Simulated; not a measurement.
# WCu, PBE0: a self-consistent calculation at fixed positions

Program: an electronic-structure code (development build), plane waves with its own PAW datasets. The cell is a known structure type with other elements put in, at an estimated volume. It was generated, and needn't be a real material.

## Input

Lengths are in Å, energies in eV and positions fractional. Keys for the starting density, mixing and convergence are left out.

```yaml
crystal:
  lattice:
    - [2.967112, 0.0, 0.0]
    - [0.0, 2.967112, 0.0]
    - [0.0, 0.0, 2.967112]
  atoms:
    - { symbol: W, position: [0.0, 0.0, 0.0] }
    - { symbol: Cu, position: [0.5, 0.5, 0.5] }
kpoints:
  mp_grid: { grid: [4, 4, 4], shift: [0, 0, 0] }
magnetization:
  spin_polarized: false
scf:
  occupations: { method: fermi_dirac }
hamiltonian:
  pseudopotentials: { kind: paw }
  xc: pbe0
basis:
  ecutwfc: 420
```

## Result

The hybrid ran on the mesh above. Its free energy and density were then corrected to a 6×6×6 mesh, by adding the change that a PBE run showed between the two meshes.

- Free energy: -17005.8764 eV per cell, -8502.9382 eV per atom (its zero depends on the PAW datasets)
- Valence electrons: 33
- k-points at the start of the run: 10
- Spin: not polarised

Electrons near each atom are the smooth valence density's integral over a sphere (radii in Å: W 1.40, Cu 1.40). The spheres may overlap, only waves up to 11 Å⁻¹ are summed, and the values aren't ionic charges.

| Atom | Electrons |
|---|---|
| W 1 | 12.74 |
| Cu 2 | 19.34 |

Long-wave Fourier components of the smooth valence density, as its integral over the cell times exp(-iG·r), in electrons:

| h k l | d, Å | Re | Im |
|---|---|---|---|
| 0 0 1 | 2.967 | -7.32 | 0.00 |
| 0 1 0 | 2.967 | -7.32 | 0.00 |
| 1 0 0 | 2.967 | -7.32 | 0.00 |
| 0 1 1 | 2.098 | 16.0 | 0.00 |
| 0 1 -1 | 2.098 | 16.0 | 0.00 |
| 1 0 1 | 2.098 | 16.0 | 0.00 |
| 1 0 -1 | 2.098 | 16.0 | 0.00 |
| 1 1 0 | 2.098 | 16.0 | 0.00 |
| 1 -1 0 | 2.098 | 16.0 | 0.00 |
| 1 1 1 | 1.713 | -7.23 | 0.00 |
| 1 1 -1 | 1.713 | -7.23 | 0.00 |
| 1 -1 1 | 1.713 | -7.23 | 0.00 |
| 1 -1 -1 | 1.713 | -7.23 | 0.00 |
| 0 0 2 | 1.484 | 10.4 | 0.00 |

This state isn't known to be the ground state.
